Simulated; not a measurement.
# PC2SH2, a composed functional: a self-consistent calculation at fixed positions

Program: an electronic-structure code (development build), plane waves with its own PAW datasets. The system is an isolated atom, molecule or cluster in a periodic box.

## Input

Lengths are in Å, energies in eV and positions fractional. Keys for the starting density, mixing and convergence are left out.

```yaml
crystal:
  lattice:
    - [10.678262, 0.0, 0.0]
    - [0.0, 11.033851, 0.0]
    - [0.0, 0.0, 9.864277]
  atoms:
    - { symbol: P, position: [0.398909508, 0.647497826, 0.605127807] }
    - { symbol: C, position: [0.471131322, 0.538767224, 0.580898307] }
    - { symbol: C, position: [0.540520646, 0.425221712, 0.551827202], spin: 1.0 }
    - { symbol: S, position: [0.4869627, 0.352502174, 0.394872193] }
    - { symbol: H, position: [0.640718114, 0.440887351, 0.53991419] }
    - { symbol: H, position: [0.359281886, 0.375881455, 0.41664497] }
kpoints:
  mp_grid: { grid: [1, 1, 1], shift: [0, 0, 0] }
magnetization:
  spin_polarized: true
scf:
  occupations: { method: fermi_dirac }
hamiltonian:
  pseudopotentials: { kind: paw }
  xc: { preset: r2scan0, exx: 0.197 }
basis:
  ecutwfc: 500
```

## Result

- Free energy: -2195.2132 eV per cell, -365.8689 eV per atom (its zero depends on the PAW datasets)
- Valence electrons: 21
- k-points at the start of the run: 1
- Spin: collinear
- Total spin moment of the cell: about 1.0 μB

Electrons near each atom are the smooth valence density's integral over a sphere (radii in Å: P 1.39, C 1.06, S 1.32, H 0.66). The spheres may overlap, only waves up to 11 Å⁻¹ are summed, and the values aren't ionic charges. The spin moments are the program's own, from other spheres that don't overlap.

| Atom | Electrons | Spin moment, μB |
|---|---|---|
| P 1 | 5.23 | 0.03 |
| C 2 | 4.36 | -0.06 |
| C 3 | 4.15 | 0.15 |
| S 4 | 5.53 | 0.03 |
| H 5 | 0.86 | 0.00 |
| H 6 | 0.70 | 0.00 |

Long-wave Fourier components of the smooth valence density, as its integral over the cell times exp(-iG·r), in electrons:

| h k l | d, Å | Re | Im |
|---|---|---|---|
| 0 1 0 | 11.034 | -14.8 | -2.60 |
| 1 0 0 | 10.678 | -18.1 | -2.91 |
| 0 0 1 | 9.864 | -16.6 | 2.23 |
| 1 1 0 | 7.673 | 14.9 | 4.28 |
| 1 -1 0 | 7.673 | 10.9 | -1.37 |
| 0 1 1 | 7.354 | 7.21 | -0.03 |
| 0 1 -1 | 7.354 | 16.6 | 4.57 |
| 1 0 1 | 7.246 | 15.1 | 0.33 |
| 1 0 -1 | 7.246 | 13.5 | 3.55 |
| 1 1 1 | 6.057 | -8.30 | 0.40 |
| 1 1 -1 | 6.057 | -15.4 | -6.91 |
| 1 -1 1 | 6.057 | -13.2 | 1.56 |
| 1 -1 -1 | 6.057 | -4.49 | 1.35 |
| 0 2 0 | 5.517 | 3.33 | 3.33 |

This state isn't known to be the ground state.
